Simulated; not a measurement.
# NaMgF3, B3LYP: a self-consistent calculation at fixed positions

Program: an electronic-structure code (development build), plane waves with its own PAW datasets. The cell is a known structure type with other elements put in, at an estimated volume. It was generated, and needn't be a real material.

## Input

Lengths are in Å, energies in eV and positions fractional. Keys for the starting density, mixing and convergence are left out.

```yaml
crystal:
  lattice:
    - [3.773505, 0.0, 0.0]
    - [0.0, 3.773505, 0.0]
    - [0.0, 0.0, 3.773505]
  atoms:
    - { symbol: Na, position: [0.5, 0.5, 0.5] }
    - { symbol: Mg, position: [0.0, 0.0, 0.0] }
    - { symbol: F, position: [0.5, 0.0, 0.0] }
    - { symbol: F, position: [0.0, 0.5, 0.0] }
    - { symbol: F, position: [0.0, 0.0, 0.5] }
kpoints:
  mp_grid: { grid: [3, 3, 3], shift: [0, 0, 0] }
magnetization:
  spin_polarized: false
scf:
  occupations: { method: fermi_dirac }
hamiltonian:
  pseudopotentials: { kind: paw }
  xc: b3lyp
basis:
  ecutwfc: 420
```

## Result

The hybrid ran on the mesh above. Its free energy and density were then corrected to a 5×5×5 mesh, by adding the change that a BLYP run showed between the two meshes.

- Free energy: -5858.0368 eV per cell, -1171.6074 eV per atom (its zero depends on the PAW datasets)
- Valence electrons: 40
- k-points at the start of the run: 4
- Spin: not polarised

Electrons near each atom are the smooth valence density's integral over a sphere (radii in Å: Na 1.40, Mg 1.40, F 0.96). The spheres may overlap, only waves up to 11 Å⁻¹ are summed, and the values aren't ionic charges.

| Atom | Electrons |
|---|---|
| Na 1 | 8.18 |
| Mg 2 | 10.89 |
| F 3 | 6.82 |
| F 4 | 6.82 |
| F 5 | 6.82 |

Long-wave Fourier components of the smooth valence density, as its integral over the cell times exp(-iG·r), in electrons:

| h k l | d, Å | Re | Im |
|---|---|---|---|
| 0 0 1 | 3.773 | 6.68 | 0.00 |
| 0 1 0 | 3.773 | 6.68 | 0.00 |
| 1 0 0 | 3.773 | 6.68 | 0.00 |
| 0 1 1 | 2.668 | 7.88 | 0.00 |
| 0 1 -1 | 2.668 | 7.88 | 0.00 |
| 1 0 1 | 2.668 | 7.88 | 0.00 |
| 1 0 -1 | 2.668 | 7.88 | 0.00 |
| 1 1 0 | 2.668 | 7.88 | 0.00 |
| 1 -1 0 | 2.668 | 7.88 | 0.00 |
| 1 1 1 | 2.179 | -12.8 | 0.00 |
| 1 1 -1 | 2.179 | -12.8 | 0.00 |
| 1 -1 1 | 2.179 | -12.8 | 0.00 |
| 1 -1 -1 | 2.179 | -12.8 | 0.00 |
| 0 0 2 | 1.887 | 22.0 | 0.00 |

This state isn't known to be the ground state.
